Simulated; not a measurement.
# Li2PbSiS4, PBE: a self-consistent calculation at fixed positions

Program: an electronic-structure code (development build), plane waves with its own PAW datasets. The cell is strained, with displaced atoms. It was generated, and needn't be a real material.

## Input

Lengths are in Å, energies in eV and positions fractional. Keys for the starting density, mixing and convergence are left out.

```yaml
crystal:
  lattice:
    - [-3.180915, 3.142983, 3.77547]
    - [3.194456, -3.170268, 3.809585]
    - [3.178889, 3.168243, -3.79827]
  atoms:
    - { symbol: Li, position: [0.770104, 0.247301, 0.526609] }
    - { symbol: Li, position: [0.233048, 0.736754, 0.458565] }
    - { symbol: Pb, position: [0.513796, 0.495434, 0.986349] }
    - { symbol: Si, position: [0.988074, 0.987292, 0.003379] }
    - { symbol: S, position: [0.390056, 0.370609, 0.401498] }
    - { symbol: S, position: [0.636145, 0.042867, 0.033666] }
    - { symbol: S, position: [0.965831, 0.947057, 0.596141] }
    - { symbol: S, position: [0.010524, 0.668835, 0.014534] }
kpoints:
  mp_grid: { grid: [4, 4, 4], shift: [0.0, 0.0, 0.0] }
magnetization:
  spin_polarized: false
scf:
  occupations: { method: cold, width: 0.1414 }
  lower_state_search: "off"
hamiltonian:
  pseudopotentials: { kind: paw }
  xc: pbe
basis:
  ecutwfc: 420
```

## Result

- Free energy: -16566.2747 eV per cell, -2070.7843 eV per atom (its zero depends on the PAW datasets)
- Energy extrapolated to zero smearing: -16566.2747 eV per cell
- Valence electrons: 48
- k-points at the start of the run: 36
- Spin: not polarised

Electrons near each atom are the smooth valence density's integral over a sphere (radii in Å: Li 1.40, Pb 1.40, Si 1.40, S 1.32). The spheres may overlap, only waves up to 11 Å⁻¹ are summed, and the values aren't ionic charges.

| Atom | Electrons |
|---|---|
| Li 1 | 3.06 |
| Li 2 | 3.05 |
| Pb 3 | 11.85 |
| Si 4 | 4.02 |
| S 5 | 5.37 |
| S 6 | 5.40 |
| S 7 | 5.40 |
| S 8 | 5.68 |

Long-wave Fourier components of the smooth valence density, as its integral over the cell times exp(-iG·r), in electrons:

| h k l | d, Å | Re | Im |
|---|---|---|---|
| 0 1 0 | 4.888 | -5.11 | 0.79 |
| 1 0 -1 | 4.871 | -5.39 | 1.84 |
| 0 1 -1 | 4.869 | -5.37 | 1.52 |
| 1 0 0 | 4.834 | -5.23 | 2.24 |
| 1 -1 0 | 4.486 | 10.3 | -3.11 |
| 0 0 1 | 4.483 | 9.17 | -0.73 |
| 1 1 -1 | 3.792 | -1.48 | -1.09 |
| 1 -1 -1 | 3.187 | 3.80 | -2.92 |
| 1 -1 1 | 3.156 | 4.07 | 0.02 |
| 0 2 -1 | 2.907 | 10.9 | -7.47 |
| 1 1 -2 | 2.899 | 9.96 | 5.29 |
| 1 1 0 | 2.892 | 11.9 | 8.29 |
| 2 0 -1 | 2.885 | 11.1 | -8.41 |
| 1 -2 0 | 2.670 | -8.47 | 4.29 |

This state isn't known to be the ground state.
